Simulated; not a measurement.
# BPrPd3, PBE: a self-consistent calculation at fixed positions

Program: an electronic-structure code (development build), plane waves with its own PAW datasets. The cell matches entry 1511296 of the Crystallography Open Database, at 0.990 times its volume per atom.

## Input

Lengths are in Å, energies in eV and positions fractional. Keys for the starting density, mixing and convergence are left out.

```yaml
crystal:
  lattice:
    - [4.180209, 0.0, 0.0]
    - [0.0, 4.180209, 0.0]
    - [0.0, 0.0, 4.180209]
  atoms:
    - { symbol: B, position: [0.5, 0.5, 0.5] }
    - { symbol: Pr, position: [0.0, 0.0, 0.0] }
    - { symbol: Pd, position: [0.0, 0.5, 0.5] }
    - { symbol: Pd, position: [0.5, 0.0, 0.5] }
    - { symbol: Pd, position: [0.5, 0.5, 0.0] }
kpoints:
  mp_grid: { grid: [4, 4, 4], shift: [0.5, 0.5, 0.5] }
magnetization:
  spin_polarized: false
scf:
  occupations: { method: fermi_dirac }
  lower_state_search: "off"
hamiltonian:
  pseudopotentials: { kind: paw }
  xc: pbe
basis:
  ecutwfc: 420
```

## Result

- Free energy: -28010.4436 eV per cell, -5602.0887 eV per atom (its zero depends on the PAW datasets)
- Energy extrapolated to zero smearing: -28010.1957 eV per cell
- Valence electrons: 70
- k-points at the start of the run: 4
- Spin: not polarised

Electrons near each atom are the smooth valence density's integral over a sphere (radii in Å: B 1.15, Pr 1.40, Pd 1.40). The spheres may overlap, only waves up to 11 Å⁻¹ are summed, and the values aren't ionic charges.

| Atom | Electrons |
|---|---|
| B 1 | 3.39 |
| Pr 2 | 10.58 |
| Pd 3 | 17.67 |
| Pd 4 | 17.67 |
| Pd 5 | 17.67 |

Long-wave Fourier components of the smooth valence density, as its integral over the cell times exp(-iG·r), in electrons:

| h k l | d, Å | Re | Im |
|---|---|---|---|
| 0 0 1 | 4.180 | -8.11 | 0.00 |
| 0 1 0 | 4.180 | -8.11 | 0.00 |
| 1 0 0 | 4.180 | -8.11 | 0.00 |
| 0 1 1 | 2.956 | -4.71 | 0.00 |
| 0 1 -1 | 2.956 | -4.71 | 0.00 |
| 1 0 1 | 2.956 | -4.71 | 0.00 |
| 1 0 -1 | 2.956 | -4.71 | 0.00 |
| 1 1 0 | 2.956 | -4.71 | 0.00 |
| 1 -1 0 | 2.956 | -4.71 | 0.00 |
| 1 1 1 | 2.413 | 31.3 | 0.00 |
| 1 1 -1 | 2.413 | 31.3 | 0.00 |
| 1 -1 1 | 2.413 | 31.3 | 0.00 |
| 1 -1 -1 | 2.413 | 31.3 | 0.00 |
| 0 0 2 | 2.090 | 26.9 | 0.00 |

This state isn't known to be the ground state.
